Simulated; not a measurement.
# GeFe2Co, revPBE: a self-consistent calculation at fixed positions

Program: an electronic-structure code (development build), plane waves with its own PAW datasets. The cell is a known structure type with other elements put in, at an estimated volume. It was generated, and needn't be a real material.

## Input

Lengths are in Å, energies in eV and positions fractional. Keys for the starting density, mixing and convergence are left out.

```yaml
crystal:
  lattice:
    - [0.0, 2.90432, 2.90432]
    - [2.90432, 0.0, 2.90432]
    - [2.90432, 2.90432, 0.0]
  atoms:
    - { symbol: Ge, position: [0.5, 0.5, 0.5] }
    - { symbol: Fe, position: [0.25, 0.25, 0.25] }
    - { symbol: Fe, position: [0.75, 0.75, 0.75] }
    - { symbol: Co, position: [0.0, 0.0, 0.0] }
kpoints:
  mp_grid: { grid: [5, 5, 5], shift: [0.0, 0.0, 0.0] }
magnetization:
  spin_polarized: false
scf:
  occupations: { method: fermi_dirac }
  lower_state_search: "off"
hamiltonian:
  pseudopotentials: { kind: paw }
  xc: revpbe
basis:
  ecutwfc: 420
```

## Result

- Free energy: -18395.8064 eV per cell, -4598.9516 eV per atom (its zero depends on the PAW datasets)
- Energy extrapolated to zero smearing: -18395.6581 eV per cell
- Valence electrons: 63
- k-points at the start of the run: 10
- Spin: not polarised

Electrons near each atom are the smooth valence density's integral over a sphere (radii in Å: Ge 1.40, Fe 1.40, Co 1.39). The spheres may overlap, only waves up to 11 Å⁻¹ are summed, and the values aren't ionic charges.

| Atom | Electrons |
|---|---|
| Ge 1 | 13.16 |
| Fe 2 | 15.83 |
| Fe 3 | 15.83 |
| Co 4 | 16.70 |

Long-wave Fourier components of the smooth valence density, as the integral over the cell of the density times exp(-iG·r), in electrons:

| h k l | d, Å | Re | Im |
|---|---|---|---|
| 0 0 1 | 3.354 | 3.05 | 0.00 |
| 0 1 0 | 3.354 | 3.05 | 0.00 |
| 1 0 0 | 3.354 | 3.05 | 0.00 |
| 1 1 1 | 3.354 | 3.05 | 0.00 |
| 0 1 1 | 2.904 | -0.61 | 0.00 |
| 1 0 1 | 2.904 | -0.61 | 0.00 |
| 1 1 0 | 2.904 | -0.61 | 0.00 |
| 0 1 -1 | 2.054 | 34.4 | 0.00 |
| 1 0 -1 | 2.054 | 34.4 | 0.00 |
| 1 1 2 | 2.054 | 34.4 | 0.00 |
| 1 2 1 | 2.054 | 34.4 | 0.00 |
| 1 -1 0 | 2.054 | 34.4 | 0.00 |
| 2 1 1 | 2.054 | 34.4 | 0.00 |
| 1 1 -1 | 1.751 | 1.94 | 0.00 |

This state isn't known to be the ground state. Spin polarisation was switched off, and a magnetic state may lie much lower.
